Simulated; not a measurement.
# O, PBE: a self-consistent calculation at fixed positions

Program: an electronic-structure code (development build), plane waves with its own PAW datasets. The system is an isolated atom, molecule or cluster in a periodic box.

## Input

Lengths are in Å, energies in eV and positions fractional. Keys for the starting density, mixing and convergence are left out.

```yaml
crystal:
  lattice:
    - [7.401556, 0.0, 0.0]
    - [0.0, 7.805892, 0.0]
    - [0.0, 0.0, 6.659637]
  atoms:
    - { symbol: O, position: [0.02741, 0.202709, 0.891811] }
kpoints:
  mp_grid: { grid: [1, 1, 1], shift: [0.0, 0.0, 0.0] }
magnetization:
  spin_polarized: false
scf:
  occupations: { method: fermi_dirac }
  lower_state_search: "off"
hamiltonian:
  pseudopotentials: { kind: paw }
  xc: pbe
basis:
  ecutwfc: 420
```

## Result

- Free energy: -560.3368 eV per cell, -560.3368 eV per atom (its zero depends on the PAW datasets)
- Energy extrapolated to zero smearing: -560.1459 eV per cell
- Valence electrons: 6
- k-points at the start of the run: 1
- Spin: not polarised

Electrons near each atom are the smooth valence density's integral over a sphere (radii in Å: O 0.95). The spheres may overlap, only waves up to 11 Å⁻¹ are summed, and the values aren't ionic charges.

| Atom | Electrons |
|---|---|
| O 1 | 5.00 |

Long-wave Fourier components of the smooth valence density, as its integral over the cell times exp(-iG·r), in electrons:

| h k l | d, Å | Re | Im |
|---|---|---|---|
| 0 1 0 | 7.806 | 1.66 | -5.41 |
| 1 0 0 | 7.402 | 5.54 | -0.96 |
| 0 0 1 | 6.660 | 4.31 | 3.48 |
| 1 1 0 | 5.371 | 0.66 | -5.28 |
| 1 -1 0 | 5.371 | 2.40 | 4.74 |
| 0 1 1 | 5.066 | 4.34 | -2.93 |
| 0 1 -1 | 5.066 | -1.96 | -4.86 |
| 1 0 1 | 4.951 | 4.55 | 2.53 |
| 1 0 -1 | 4.951 | 3.43 | -3.92 |
| 1 1 1 | 4.181 | 3.56 | -3.42 |
| 1 1 -1 | 4.181 | -2.60 | -4.19 |
| 1 -1 1 | 4.181 | -1.03 | 4.83 |
| 1 -1 -1 | 4.181 | 4.50 | 2.02 |
| 0 2 0 | 3.903 | -3.98 | -2.69 |

This state isn't known to be the ground state.
